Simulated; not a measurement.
# MgSnTm, HSE06: a self-consistent calculation at fixed positions

Program: an electronic-structure code (development build), plane waves with its own PAW datasets. The cell is a known structure type with other elements put in, at an estimated volume. It was generated, and needn't be a real material.

## Input

Lengths are in Å, energies in eV and positions fractional. Keys for the starting density, mixing and convergence are left out.

```yaml
crystal:
  lattice:
    - [0.0, 3.297422, 3.297422]
    - [3.297422, 0.0, 3.297422]
    - [3.297422, 3.297422, 0.0]
  atoms:
    - { symbol: Mg, position: [0.5, 0.5, 0.5] }
    - { symbol: Sn, position: [0.25, 0.25, 0.25] }
    - { symbol: Tm, position: [0.0, 0.0, 0.0] }
kpoints:
  mp_grid: { grid: [3, 3, 3], shift: [0, 0, 0] }
magnetization:
  spin_polarized: false
scf:
  occupations: { method: fermi_dirac }
hamiltonian:
  pseudopotentials: { kind: paw }
  xc: hse06
basis:
  ecutwfc: 420
```

## Result

The hybrid ran on the mesh above. Its free energy and density were then corrected to a 5×5×5 mesh, by adding the change that a PBE run showed between the two meshes.

- Free energy: -20862.0928 eV per cell, -6954.0309 eV per atom (its zero depends on the PAW datasets)
- Valence electrons: 47
- k-points at the start of the run: 4
- Spin: not polarised

Electrons near each atom are the smooth valence density's integral over a sphere (radii in Å: Mg 1.40, Sn 1.40, Tm 1.40). The spheres may overlap, only waves up to 11 Å⁻¹ are summed, and the values aren't ionic charges.

| Atom | Electrons |
|---|---|
| Mg 1 | 9.03 |
| Sn 2 | 12.64 |
| Tm 3 | 20.97 |

Long-wave Fourier components of the smooth valence density, as the integral over the cell of the density times exp(-iG·r), in electrons:

| h k l | d, Å | Re | Im |
|---|---|---|---|
| 0 1 0 | 3.808 | 9.87 | -9.84 |
| 1 0 0 | 3.808 | 9.87 | -9.84 |
| 1 1 1 | 3.808 | 9.87 | 9.84 |
| 0 0 1 | 3.808 | 9.87 | -9.84 |
| 0 1 1 | 3.297 | 15.0 | 0.00 |
| 1 0 1 | 3.297 | 15.0 | 0.00 |
| 1 1 0 | 3.297 | 15.0 | 0.00 |
| 1 1 2 | 2.332 | 25.9 | 0.00 |
| 1 2 1 | 2.332 | 25.9 | 0.00 |
| 1 -1 0 | 2.332 | 25.9 | 0.00 |
| 2 1 1 | 2.332 | 25.9 | 0.00 |
| 0 1 -1 | 2.332 | 25.9 | 0.00 |
| 1 0 -1 | 2.332 | 25.9 | 0.00 |
| 0 2 1 | 1.988 | 5.88 | 5.04 |

A later search on this cell and these settings reached a state 125 meV per atom lower, so the state above isn't the ground state. Spin polarisation was switched off, and a magnetic state may lie much lower.
